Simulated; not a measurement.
# B2Os3Lu, PBE: a self-consistent calculation at fixed positions

Program: an electronic-structure code (development build), plane waves with its own PAW datasets. The cell is strained, with displaced atoms. It was generated, and needn't be a real material.

## Input

Lengths are in Å, energies in eV and positions fractional. Keys for the starting density, mixing and convergence are left out.

```yaml
crystal:
  lattice:
    - [5.449672, 0.010533, 0.002052]
    - [-2.715714, 4.719331, -0.003616]
    - [0.001152, -0.00168, 3.078192]
  atoms:
    - { symbol: B, position: [0.325582, 0.682726, 0.962211] }
    - { symbol: B, position: [0.691894, 0.330815, 0.015499] }
    - { symbol: Os, position: [0.523532, 0.010188, 0.50301] }
    - { symbol: Os, position: [0.44785, 0.502569, 0.596336] }
    - { symbol: Os, position: [0.936674, 0.470356, 0.452823] }
    - { symbol: Lu, position: [0.985076, 0.992073, 0.018634] }
kpoints:
  mp_grid: { grid: [4, 4, 6], shift: [0.5, 0.0, 0.5] }
magnetization:
  spin_polarized: false
scf:
  occupations: { method: fermi_dirac }
  lower_state_search: "off"
hamiltonian:
  pseudopotentials: { kind: paw }
  xc: pbe
basis:
  ecutwfc: 420
```

## Result

- Free energy: -49196.6783 eV per cell, -8199.4464 eV per atom (its zero depends on the PAW datasets)
- Energy extrapolated to zero smearing: -49196.6199 eV per cell
- Valence electrons: 79
- k-points at the start of the run: 48
- Spin: not polarised

Electrons near each atom are the smooth valence density's integral over a sphere (radii in Å: B 1.15, Os 1.40, Lu 1.40). The spheres may overlap, only waves up to 11 Å⁻¹ are summed, and the values aren't ionic charges.

| Atom | Electrons |
|---|---|
| B 1 | 3.60 |
| B 2 | 3.92 |
| Os 3 | 15.42 |
| Os 4 | 15.30 |
| Os 5 | 15.63 |
| Lu 6 | 22.99 |

Long-wave Fourier components of the smooth valence density, as its integral over the cell times exp(-iG·r), in electrons:

| h k l | d, Å | Re | Im |
|---|---|---|---|
| 1 0 0 | 4.729 | 6.37 | 4.77 |
| 0 1 0 | 4.725 | 6.61 | -1.82 |
| 1 -1 0 | 4.713 | 5.24 | 3.63 |
| 0 0 1 | 3.078 | -5.66 | 0.94 |
| 1 1 0 | 2.732 | 11.3 | 1.65 |
| 2 -1 0 | 2.725 | 13.1 | -9.83 |
| 1 -2 0 | 2.722 | 10.7 | -2.66 |
| 0 1 -1 | 2.580 | 21.1 | 6.40 |
| 1 0 1 | 2.580 | 24.1 | -8.69 |
| 1 0 -1 | 2.580 | 18.4 | 7.84 |
| 1 -1 1 | 2.579 | 20.7 | 3.69 |
| 0 1 1 | 2.578 | 19.5 | -1.35 |
| 1 -1 -1 | 2.576 | 25.2 | -4.80 |
| 2 0 0 | 2.364 | 29.5 | 9.99 |

This state isn't known to be the ground state.
